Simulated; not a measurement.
# Sb2Cd2Br2S4, r2SCAN: a self-consistent calculation at fixed positions

Program: an electronic-structure code (development build), plane waves with its own PAW datasets. The cell is strained, with displaced atoms. It was generated, and needn't be a real material.

## Input

Lengths are in Å, energies in eV and positions fractional. Keys for the starting density, mixing and convergence are left out.

```yaml
crystal:
  lattice:
    - [0.002266, 3.954767, 0.016412]
    - [6.493322, -1.973654, -0.012129]
    - [0.193743, -0.04022, -9.691032]
  atoms:
    - { symbol: Sb, position: [0.282302, 0.582964, 0.306226] }
    - { symbol: Sb, position: [0.69723, 0.426072, 0.68813] }
    - { symbol: Cd, position: [0.979789, 0.998674, 0.999634] }
    - { symbol: Cd, position: [0.010923, 0.000387, 0.501932] }
    - { symbol: Br, position: [0.368866, 0.725275, 0.922512] }
    - { symbol: Br, position: [0.619314, 0.274966, 0.072408] }
    - { symbol: S, position: [0.361939, 0.705369, 0.551619] }
    - { symbol: S, position: [0.657364, 0.293221, 0.446598] }
    - { symbol: S, position: [0.90724, 0.825165, 0.256615] }
    - { symbol: S, position: [0.080817, 0.178859, 0.738817] }
kpoints:
  mp_grid: { grid: [5, 3, 2], shift: [0.5, 0.5, 0.5] }
magnetization:
  spin_polarized: false
scf:
  occupations: { method: fermi_dirac, width: 0.0692 }
  lower_state_search: "off"
hamiltonian:
  pseudopotentials: { kind: paw }
  xc: r2scan
basis:
  ecutwfc: 500
```

## Result

- Free energy: -38749.8982 eV per cell, -3874.9898 eV per atom (its zero depends on the PAW datasets)
- Energy extrapolated to zero smearing: -38749.8982 eV per cell
- Valence electrons: 108
- k-points at the start of the run: 15
- Spin: not polarised

Electrons near each atom are the smooth valence density's integral over a sphere (radii in Å: Sb 1.40, Cd 1.40, Br 1.40, S 1.32). The spheres may overlap, only waves up to 11 Å⁻¹ are summed, and the values aren't ionic charges.

| Atom | Electrons |
|---|---|
| Sb 1 | 12.90 |
| Sb 2 | 12.90 |
| Cd 3 | 18.57 |
| Cd 4 | 18.60 |
| Br 5 | 6.10 |
| Br 6 | 6.10 |
| S 7 | 5.31 |
| S 8 | 5.31 |
| S 9 | 5.36 |
| S 10 | 5.35 |

Long-wave Fourier components of the smooth valence density, as the integral over the cell of the density times exp(-iG·r), in electrons:

| h k l | d, Å | Re | Im |
|---|---|---|---|
| 0 0 1 | 9.691 | -9.74 | 0.21 |
| 0 1 0 | 6.493 | 13.2 | 0.66 |
| 0 1 1 | 5.446 | 19.8 | 0.17 |
| 0 1 -1 | 5.343 | -2.83 | 0.24 |
| 0 0 2 | 4.845 | 20.6 | -0.92 |
| 0 1 2 | 3.922 | 29.2 | -0.42 |
| 0 1 -2 | 3.845 | 48.3 | -0.94 |
| 1 0 0 | 3.784 | 21.1 | 0.82 |
| 1 -1 0 | 3.782 | 22.8 | 0.77 |
| 1 -1 -1 | 3.540 | -8.85 | 1.00 |
| 1 0 -1 | 3.528 | 10.7 | 3.19 |
| 1 0 1 | 3.523 | -9.63 | 1.54 |
| 1 -1 1 | 3.506 | 10.9 | 4.32 |
| 0 2 0 | 3.247 | 23.5 | -0.36 |

This state isn't known to be the ground state.
